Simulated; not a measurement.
# B2O6Sc2Cd2, r2SCAN: a self-consistent calculation at fixed positions

Program: an electronic-structure code (development build), plane waves with its own PAW datasets. The cell is a known structure type with other elements put in, at an estimated volume. It was generated, and needn't be a real material.

## Input

Lengths are in Å, energies in eV and positions fractional. Keys for the starting density, mixing and convergence are left out.

```yaml
crystal:
  lattice:
    - [2.07138, 4.205503, 2.737748]
    - [6.374342, 0.0, 0.0]
    - [-0.034414, 0.135249, -5.475495]
  atoms:
    - { symbol: B, position: [0.1958, 0.734, 0.9317] }
    - { symbol: B, position: [0.8042, 0.266, 0.0683] }
    - { symbol: O, position: [0.3716, 0.8183, 0.8583] }
    - { symbol: O, position: [0.6284, 0.1817, 0.1417] }
    - { symbol: O, position: [0.2702, 0.6993, 0.2222] }
    - { symbol: O, position: [0.7298, 0.3007, 0.7778] }
    - { symbol: Sc, position: [0.434, 0.334, 0.367] }
    - { symbol: Sc, position: [0.566, 0.666, 0.633] }
    - { symbol: Cd, position: [0.15638, 0.23398, 0.74216] }
    - { symbol: Cd, position: [0.84362, 0.76602, 0.25784] }
    - { symbol: O, position: [0.0426, 0.322, 0.287] }
    - { symbol: O, position: [0.9574, 0.678, 0.713] }
kpoints:
  mp_grid: { grid: [4, 3, 4], shift: [0.0, 0.5, 0.5] }
magnetization:
  spin_polarized: false
scf:
  occupations: { method: fermi_dirac }
  lower_state_search: "off"
hamiltonian:
  pseudopotentials: { kind: paw }
  xc: r2scan
basis:
  ecutwfc: 500
```

## Result

- Free energy: -24548.2634 eV per cell, -2045.6886 eV per atom (its zero depends on the PAW datasets)
- Energy extrapolated to zero smearing: -24548.1783 eV per cell
- Valence electrons: 104
- k-points at the start of the run: 24
- Spin: not polarised

Electrons near each atom are the smooth valence density's integral over a sphere (radii in Å: B 1.15, O 0.95, Sc 1.40, Cd 1.40). The spheres may overlap, only waves up to 11 Å⁻¹ are summed, and the values aren't ionic charges.

| Atom | Electrons |
|---|---|
| B 1 | 4.53 |
| B 2 | 4.53 |
| O 3 | 5.86 |
| O 4 | 5.86 |
| O 5 | 5.92 |
| O 6 | 5.92 |
| Sc 7 | 10.28 |
| Sc 8 | 10.28 |
| Cd 9 | 18.78 |
| Cd 10 | 18.78 |
| O 11 | 5.87 |
| O 12 | 5.87 |

Long-wave Fourier components of the smooth valence density, as its integral over the cell times exp(-iG·r), in electrons:

| h k l | d, Å | Re | Im |
|---|---|---|---|
| 0 1 0 | 5.744 | -9.85 | 0.00 |
| 0 0 1 | 4.663 | -3.25 | 0.00 |
| 1 0 -1 | 4.559 | -13.7 | 0.00 |
| 1 1 0 | 4.482 | -12.8 | 0.00 |
| 1 0 0 | 4.272 | 5.95 | 0.00 |
| 0 1 1 | 4.093 | 21.4 | 0.00 |
| 1 1 -1 | 4.092 | -24.4 | 0.00 |
| 0 1 -1 | 3.280 | -5.14 | 0.00 |
| 1 -1 -1 | 3.209 | -9.31 | 0.00 |
| 1 2 0 | 3.081 | -9.22 | 0.00 |
| 1 -1 0 | 2.881 | 13.3 | 0.00 |
| 0 2 0 | 2.872 | -52.0 | 0.00 |
| 1 1 1 | 2.754 | 32.2 | 0.00 |
| 1 2 -1 | 2.753 | 7.61 | 0.00 |

This state isn't known to be the ground state.
